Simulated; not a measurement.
# NiSnTi, PBE0: a self-consistent calculation at fixed positions

Program: an electronic-structure code (development build), plane waves with its own PAW datasets. The cell is strained, with displaced atoms. It was generated, and needn't be a real material.

## Input

Lengths are in Å, energies in eV and positions fractional. Keys for the starting density, mixing and convergence are left out.

```yaml
crystal:
  lattice:
    - [-0.019499, 2.980924, 2.981839]
    - [2.953641, 0.015342, 2.946998]
    - [2.972771, 2.965212, -0.003787]
  atoms:
    - { symbol: Ni, position: [0.504839, 0.489682, 0.458895], spin: 2.0 }
    - { symbol: Sn, position: [0.238142, 0.248502, 0.285829], spin: 0.0 }
    - { symbol: Ti, position: [0.948786, 0.964672, 0.075224], spin: 1.0 }
kpoints:
  mp_grid: { grid: [5, 5, 5], shift: [0, 0, 0] }
magnetization:
  spin_polarized: true
scf:
  occupations: { method: fermi_dirac, width: 0.0319 }
hamiltonian:
  pseudopotentials: { kind: paw }
  xc: pbe0
basis:
  ecutwfc: 420
```

## Result

- Free energy: -14363.6319 eV per cell, -4787.8773 eV per atom (its zero depends on the PAW datasets)
- Energy extrapolated to zero smearing: -14363.6319 eV per cell
- Valence electrons: 44
- k-points at the start of the run: 63
- Spin: collinear, with every site's spin moment under 0.01 μB

Electrons near each atom are the smooth valence density's integral over a sphere (radii in Å: Ni 1.38, Sn 1.40, Ti 1.40). The spheres may overlap, only waves up to 11 Å⁻¹ are summed, and the values aren't ionic charges.

| Atom | Electrons |
|---|---|
| Ni 1 | 17.92 |
| Sn 2 | 12.91 |
| Ti 3 | 10.96 |

Long-wave Fourier components of the smooth valence density, as the integral over the cell of the density times exp(-iG·r), in electrons:

| h k l | d, Å | Re | Im |
|---|---|---|---|
| 1 0 0 | 3.454 | -6.35 | -6.10 |
| 0 0 1 | 3.430 | -8.97 | -16.3 |
| 1 1 1 | 3.424 | -4.69 | 5.33 |
| 0 1 0 | 3.401 | -6.69 | -8.20 |
| 0 1 1 | 2.973 | 11.9 | 4.32 |
| 1 1 0 | 2.966 | 11.6 | 3.49 |
| 1 0 1 | 2.965 | 12.3 | 3.23 |
| 1 0 -1 | 2.114 | 19.4 | 2.18 |
| 2 1 1 | 2.108 | 20.8 | 4.43 |
| 1 -1 0 | 2.099 | 21.4 | -0.18 |
| 1 1 2 | 2.099 | 19.2 | 1.73 |
| 1 2 1 | 2.086 | 20.4 | 4.54 |
| 0 1 -1 | 2.086 | 19.9 | 2.42 |
| 2 1 0 | 1.800 | -7.50 | 7.49 |

This state isn't known to be the ground state.
